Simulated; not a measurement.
# MgI2, PBE: a self-consistent calculation at fixed positions

Program: an electronic-structure code (development build), plane waves with its own PAW datasets. The cell matches entry 9009108 of the Crystallography Open Database, at 0.985 times its volume per atom.

## Input

Lengths are in Å, energies in eV and positions fractional. Keys for the starting density, mixing and convergence are left out.

```yaml
crystal:
  lattice:
    - [4.119052, 0.0, 0.0]
    - [-2.059526, 3.567208, 0.0]
    - [0.0, 0.0, 6.845188]
  atoms:
    - { symbol: Mg, position: [0.0, 0.0, 0.0] }
    - { symbol: I, position: [0.33333, 0.66667, 0.25] }
    - { symbol: I, position: [0.66667, 0.33333, 0.75] }
kpoints:
  mp_grid: { grid: [5, 5, 3], shift: [0.0, 0.0, 0.0] }
magnetization:
  spin_polarized: false
scf:
  occupations: { method: tetrahedron }
  lower_state_search: "off"
hamiltonian:
  pseudopotentials: { kind: paw }
  xc: pbe
basis:
  ecutwfc: 420
```

## Result

- Free energy: -16952.7511 eV per cell, -5650.9170 eV per atom (its zero depends on the PAW datasets)
- Valence electrons: 44
- k-points at the start of the run: 12
- Spin: not polarised

Electrons near each atom are the smooth valence density's integral over a sphere (radii in Å: Mg 1.40, I 1.40). The spheres may overlap, only waves up to 11 Å⁻¹ are summed, and the values aren't ionic charges.

| Atom | Electrons |
|---|---|
| Mg 1 | 8.79 |
| I 2 | 15.14 |
| I 3 | 15.14 |

Long-wave Fourier components of the smooth valence density, as its integral over the cell times exp(-iG·r), in electrons:

| h k l | d, Å | Re | Im |
|---|---|---|---|
| 0 0 1 | 6.845 | 9.02 | 0.00 |
| 0 1 0 | 3.567 | -4.05 | 0.00 |
| 1 0 0 | 3.567 | -4.05 | 0.00 |
| 1 -1 0 | 3.567 | -4.05 | 0.00 |
| 0 0 2 | 3.423 | -15.1 | 0.00 |
| 0 1 1 | 3.163 | 25.5 | 0.00 |
| 0 1 -1 | 3.163 | -11.2 | 0.00 |
| 1 0 1 | 3.163 | -11.2 | 0.00 |
| 1 0 -1 | 3.163 | 25.5 | 0.00 |
| 1 -1 1 | 3.163 | 25.5 | 0.00 |
| 1 -1 -1 | 3.163 | -11.2 | 0.00 |
| 0 1 2 | 2.470 | 14.8 | 0.00 |
| 0 1 -2 | 2.470 | 14.7 | 0.00 |
| 1 0 2 | 2.470 | 14.7 | 0.00 |

This state isn't known to be the ground state.
